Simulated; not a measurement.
# Sb2Au2Ce2, PBE: a self-consistent calculation at fixed positions

Program: an electronic-structure code (development build), plane waves with its own PAW datasets. The cell is a known structure type with other elements put in, at an estimated volume. It was generated, and needn't be a real material.

## Input

Lengths are in Å, energies in eV and positions fractional. Keys for the starting density, mixing and convergence are left out.

```yaml
crystal:
  lattice:
    - [2.31477884, 4.00931223, 0.0]
    - [-2.31477884, 4.00931223, 0.0]
    - [0.0, 0.0, 8.41431381]
  atoms:
    - { symbol: Sb, position: [0.3333, 0.3334, 0.25] }
    - { symbol: Sb, position: [0.6666, 0.6667, 0.75] }
    - { symbol: Au, position: [0.3333, 0.3334, 0.75] }
    - { symbol: Au, position: [0.6666, 0.6667, 0.25] }
    - { symbol: Ce, position: [0.0, 0.0, 0.0] }
    - { symbol: Ce, position: [0.0, 0.0, 0.5] }
kpoints:
  mp_grid: { grid: [5, 5, 2], shift: [0.0, 0.0, 0.5] }
magnetization:
  spin_polarized: true
scf:
  occupations: { method: fermi_dirac }
hamiltonian:
  pseudopotentials: { kind: paw }
  xc: pbe
basis:
  ecutwfc: 420
```

## Result

- Free energy: -52423.4950 eV per cell, -8737.2492 eV per atom (its zero depends on the PAW datasets)
- Energy extrapolated to zero smearing: -52423.2461 eV per cell
- Valence electrons: 92
- k-points at the start of the run: 9
- Spin: collinear
- Total spin moment of the cell: about 2.3 μB

Electrons near each atom are the smooth valence density's integral over a sphere (radii in Å: Sb 1.40, Au 1.40, Ce 1.40). The spheres may overlap, only waves up to 11 Å⁻¹ are summed, and the values aren't ionic charges. The spin moments are the program's own, from other spheres that don't overlap.

| Atom | Electrons | Spin moment, μB |
|---|---|---|
| Sb 1 | 13.29 | -0.01 |
| Sb 2 | 13.29 | -0.01 |
| Au 3 | 17.98 | 0.01 |
| Au 4 | 17.98 | 0.01 |
| Ce 5 | 9.27 | 1.03 |
| Ce 6 | 9.27 | 1.03 |

Long-wave Fourier components of the smooth valence density, as its integral over the cell times exp(-iG·r), in electrons:

| h k l | d, Å | Re | Im |
|---|---|---|---|
| 0 0 2 | 4.207 | -37.4 | 0.00 |
| 0 1 0 | 4.009 | -11.8 | 0.01 |
| 1 0 0 | 4.009 | -11.8 | -0.01 |
| 1 1 0 | 4.009 | -11.8 | 0.00 |
| 0 1 1 | 3.619 | 5.69 | 0.00 |
| 0 1 -1 | 3.619 | -5.69 | 0.00 |
| 1 0 1 | 3.619 | 5.69 | 0.00 |
| 1 0 -1 | 3.619 | -5.69 | 0.00 |
| 1 1 1 | 3.619 | -5.69 | 0.00 |
| 1 1 -1 | 3.619 | 5.69 | 0.00 |
| 0 1 2 | 2.902 | 28.5 | -0.01 |
| 0 1 -2 | 2.902 | 28.5 | -0.01 |
| 1 0 2 | 2.902 | 28.5 | 0.01 |
| 1 0 -2 | 2.902 | 28.5 | 0.01 |

This state isn't known to be the ground state. An open f shell has many self-consistent states, and a run often ends in a higher one.
